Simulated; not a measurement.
# La2Sr4, RPBE: a self-consistent calculation at fixed positions

Program: an electronic-structure code (development build), plane waves with its own PAW datasets. The cell is a known structure type with other elements put in, at an estimated volume. It was generated, and needn't be a real material.

## Input

Lengths are in Å, energies in eV and positions fractional. Keys for the starting density, mixing and convergence are left out.

```yaml
crystal:
  lattice:
    - [0.0, 0.0, 6.363041]
    - [4.273331, -4.273331, 3.18152]
    - [4.273331, 4.273331, -3.18152]
  atoms:
    - { symbol: La, position: [0.25, 0.0, 0.0] }
    - { symbol: La, position: [0.75, 0.0, 0.0] }
    - { symbol: Sr, position: [0.658, 0.5, 0.816] }
    - { symbol: Sr, position: [0.158, 0.184, 0.5] }
    - { symbol: Sr, position: [0.342, 0.5, 0.184] }
    - { symbol: Sr, position: [0.842, 0.816, 0.5] }
kpoints:
  mp_grid: { grid: [4, 3, 3], shift: [0.5, 0.5, 0.5] }
magnetization:
  spin_polarized: false
scf:
  occupations: { method: fermi_dirac, width: 0.0475 }
  lower_state_search: "off"
hamiltonian:
  pseudopotentials: { kind: paw }
  xc: rpbe
basis:
  ecutwfc: 420
```

## Result

- Free energy: -26721.1517 eV per cell, -4453.5253 eV per atom (its zero depends on the PAW datasets)
- Energy extrapolated to zero smearing: -26721.1129 eV per cell
- Valence electrons: 62
- k-points at the start of the run: 12
- Spin: not polarised

Electrons near each atom are the smooth valence density's integral over a sphere (radii in Å: La 1.40, Sr 1.40). The spheres may overlap, only waves up to 11 Å⁻¹ are summed, and the values aren't ionic charges.

| Atom | Electrons |
|---|---|
| La 1 | 8.42 |
| La 2 | 8.42 |
| Sr 3 | 8.07 |
| Sr 4 | 8.07 |
| Sr 5 | 8.07 |
| Sr 6 | 8.07 |

Long-wave Fourier components of the smooth valence density, as its integral over the cell times exp(-iG·r), in electrons:

| h k l | d, Å | Re | Im |
|---|---|---|---|
| 0 0 1 | 6.043 | 7.37 | 0.00 |
| 0 1 0 | 6.043 | 7.37 | 0.00 |
| 0 1 1 | 4.273 | 2.34 | 0.00 |
| 0 1 -1 | 4.273 | 2.34 | 0.00 |
| 1 2 0 | 3.276 | -15.4 | 0.00 |
| 1 1 1 | 3.276 | 15.4 | 0.00 |
| 1 2 -1 | 3.276 | 15.4 | 0.00 |
| 1 -1 -1 | 3.276 | -15.4 | 0.00 |
| 1 0 1 | 3.276 | -15.4 | 0.00 |
| 1 0 -2 | 3.276 | 15.4 | 0.00 |
| 1 1 -2 | 3.276 | -15.4 | 0.00 |
| 1 -1 0 | 3.276 | 15.4 | 0.00 |
| 2 1 -1 | 3.182 | 11.4 | 0.00 |
| 0 0 2 | 3.022 | 10.8 | 0.00 |

This state isn't known to be the ground state.
